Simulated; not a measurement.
# Ni4Sn4Ca4, PBE: a self-consistent calculation at fixed positions

Program: an electronic-structure code (development build), plane waves with its own PAW datasets. The cell is a known structure type with other elements put in, then strained and with its atoms displaced. It was generated, and needn't be a real material.

## Input

Lengths are in Å, energies in eV and positions fractional. Keys for the starting density, mixing and convergence are left out.

```yaml
crystal:
  lattice:
    - [7.231814, -0.00785, 0.022622]
    - [-0.004836, 4.472378, -0.052257]
    - [0.023672, -0.088768, 7.528359]
  atoms:
    - { symbol: Ni, position: [0.309149, 0.234403, 0.412093] }
    - { symbol: Ni, position: [0.199363, 0.734768, 0.901346] }
    - { symbol: Ni, position: [0.798656, 0.231507, 0.101386] }
    - { symbol: Ni, position: [0.715066, 0.73416, 0.588278] }
    - { symbol: Sn, position: [0.158713, 0.294783, 0.072313] }
    - { symbol: Sn, position: [0.334074, 0.734374, 0.557373] }
    - { symbol: Sn, position: [0.673974, 0.180325, 0.414245] }
    - { symbol: Sn, position: [0.82444, 0.708965, 0.941876] }
    - { symbol: Ca, position: [0.045909, 0.238024, 0.66874] }
    - { symbol: Ca, position: [0.474946, 0.767436, 0.19075] }
    - { symbol: Ca, position: [0.478553, 0.23148, 0.807743] }
    - { symbol: Ca, position: [0.023631, 0.72656, 0.320524] }
kpoints:
  mp_grid: { grid: [3, 4, 3], shift: [0.5, 0.5, 0.0] }
magnetization:
  spin_polarized: false
scf:
  occupations: { method: fermi_dirac, width: 0.107 }
  lower_state_search: "off"
hamiltonian:
  pseudopotentials: { kind: paw }
  xc: pbe
basis:
  ecutwfc: 420
```

## Result

- Free energy: -54727.4019 eV per cell, -4560.6168 eV per atom (its zero depends on the PAW datasets)
- Energy extrapolated to zero smearing: -54727.2790 eV per cell
- Valence electrons: 168
- k-points at the start of the run: 18
- Spin: not polarised

Electrons near each atom are the smooth valence density's integral over a sphere (radii in Å: Ni 1.38, Sn 1.40, Ca 1.40). The spheres may overlap, only waves up to 11 Å⁻¹ are summed, and the values aren't ionic charges.

| Atom | Electrons |
|---|---|
| Ni 1 | 17.78 |
| Ni 2 | 17.65 |
| Ni 3 | 17.68 |
| Ni 4 | 17.53 |
| Sn 5 | 12.49 |
| Sn 6 | 12.55 |
| Sn 7 | 12.47 |
| Sn 8 | 12.39 |
| Ca 9 | 8.57 |
| Ca 10 | 8.60 |
| Ca 11 | 8.54 |
| Ca 12 | 8.62 |

Long-wave Fourier components of the smooth valence density, as its integral over the cell times exp(-iG·r), in electrons:

| h k l | d, Å | Re | Im |
|---|---|---|---|
| 0 0 1 | 7.527 | -2.72 | -3.53 |
| 1 0 0 | 7.232 | 0.67 | -4.60 |
| 1 0 1 | 5.231 | 27.3 | 2.08 |
| 1 0 -1 | 5.199 | 20.3 | 0.95 |
| 0 1 0 | 4.471 | -0.79 | 1.04 |
| 0 1 -1 | 3.885 | 18.1 | 3.80 |
| 1 -1 0 | 3.807 | -5.20 | 3.72 |
| 0 1 1 | 3.805 | -31.0 | -4.66 |
| 1 1 0 | 3.800 | -7.03 | 5.41 |
| 0 0 2 | 3.763 | 30.0 | 0.14 |
| 2 0 0 | 3.616 | -44.1 | 1.23 |
| 1 -1 1 | 3.429 | -14.7 | 9.37 |
| 1 1 -1 | 3.415 | 15.3 | 2.85 |
| 1 1 1 | 3.369 | 19.6 | -2.75 |

This state isn't known to be the ground state.
